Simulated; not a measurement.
# B8Co8Nd4, PBE: a self-consistent calculation at fixed positions

Program: an electronic-structure code (development build), plane waves with its own PAW datasets. The cell is a slab in vacuum. It was generated, and needn't be a real material.

## Input

Lengths are in Å, energies in eV and positions fractional. Keys for the starting density, mixing and convergence are left out.

```yaml
crystal:
  lattice:
    - [3.615319, 0.0, 0.0]
    - [0.023245, -3.699683, 0.0]
    - [0.0, 0.0, 31.54374]
  atoms:
    - { symbol: B, position: [0.805546, 0.840724, 0.134238] }
    - { symbol: B, position: [0.299855, 0.335219, 0.289969] }
    - { symbol: B, position: [0.781989, 0.853729, 0.444961] }
    - { symbol: B, position: [0.298611, 0.305521, 0.600072] }
    - { symbol: B, position: [0.80753, 0.837048, 0.055941] }
    - { symbol: B, position: [0.287899, 0.319353, 0.215504] }
    - { symbol: B, position: [0.772891, 0.838276, 0.356582] }
    - { symbol: B, position: [0.267773, 0.338001, 0.52062] }
    - { symbol: Co, position: [0.281966, 0.802835, 0.022485] }
    - { symbol: Co, position: [0.796664, 0.343631, 0.168064] }
    - { symbol: Co, position: [0.333162, 0.835706, 0.331788] }
    - { symbol: Co, position: [0.783144, 0.352211, 0.478931] }
    - { symbol: Co, position: [0.830906, 0.348932, 0.015169] }
    - { symbol: Co, position: [0.321197, 0.846519, 0.174998] }
    - { symbol: Co, position: [0.791886, 0.349514, 0.326563] }
    - { symbol: Co, position: [0.35005, 0.815851, 0.483755] }
    - { symbol: Nd, position: [0.31366, 0.31139, 0.100173] }
    - { symbol: Nd, position: [0.765222, 0.841495, 0.251199] }
    - { symbol: Nd, position: [0.313298, 0.392329, 0.405465] }
    - { symbol: Nd, position: [0.774722, 0.846358, 0.559032] }
kpoints:
  mp_grid: { grid: [5, 5, 1], shift: [0.0, 0.0, 0.0] }
magnetization:
  spin_polarized: false
scf:
  occupations: { method: fermi_dirac }
  lower_state_search: "off"
hamiltonian:
  pseudopotentials: { kind: paw }
  xc: pbe
basis:
  ecutwfc: 420
```

## Result

- Free energy: -71573.9737 eV per cell, -3578.6987 eV per atom (its zero depends on the PAW datasets)
- Energy extrapolated to zero smearing: -71572.8236 eV per cell
- Valence electrons: 216
- k-points at the start of the run: 13
- Spin: not polarised

Electrons near each atom are the smooth valence density's integral over a sphere (radii in Å: B 1.15, Co 1.39, Nd 1.40). The spheres may overlap, only waves up to 11 Å⁻¹ are summed, and the values aren't ionic charges.

| Atom | Electrons |
|---|---|
| B 1 | 2.73 |
| B 2 | 2.67 |
| B 3 | 2.76 |
| B 4 | 2.16 |
| B 5 | 2.67 |
| B 6 | 2.60 |
| B 7 | 3.11 |
| B 8 | 2.66 |
| Co 9 | 16.69 |
| Co 10 | 16.97 |
| Co 11 | 17.31 |
| Co 12 | 17.06 |
| Co 13 | 16.44 |
| Co 14 | 16.96 |
| Co 15 | 17.19 |
| Co 16 | 17.09 |
| Nd 17 | 11.63 |
| Nd 18 | 11.60 |
| Nd 19 | 11.60 |
| Nd 20 | 11.56 |

Long-wave Fourier components of the smooth valence density, as the integral over the cell of the density times exp(-iG·r), in electrons:

| h k l | d, Å | Re | Im |
|---|---|---|---|
| 0 0 1 | 31.544 | -18.8 | -103 |
| 0 0 2 | 15.772 | 36.1 | -12.6 |
| 0 0 3 | 10.515 | -8.12 | -17.3 |
| 0 0 4 | 7.886 | 25.5 | -14.8 |
| 0 0 5 | 6.309 | 2.33 | 11.4 |
| 0 0 6 | 5.257 | 69.8 | -6.58 |
| 0 0 7 | 4.506 | 8.63 | -68.8 |
| 0 0 8 | 3.943 | -2.48 | -0.72 |
| 0 1 0 | 3.700 | -6.65 | 4.53 |
| 0 1 1 | 3.675 | -1.34 | -3.31 |
| 0 1 -1 | 3.675 | -0.63 | -9.16 |
| 1 0 0 | 3.615 | -10.7 | 4.14 |
| 0 1 2 | 3.602 | -8.17 | -7.17 |
| 0 1 -2 | 3.602 | -8.79 | 5.61 |

This state isn't known to be the ground state. Spin polarisation was switched off, and a magnetic state may lie much lower.
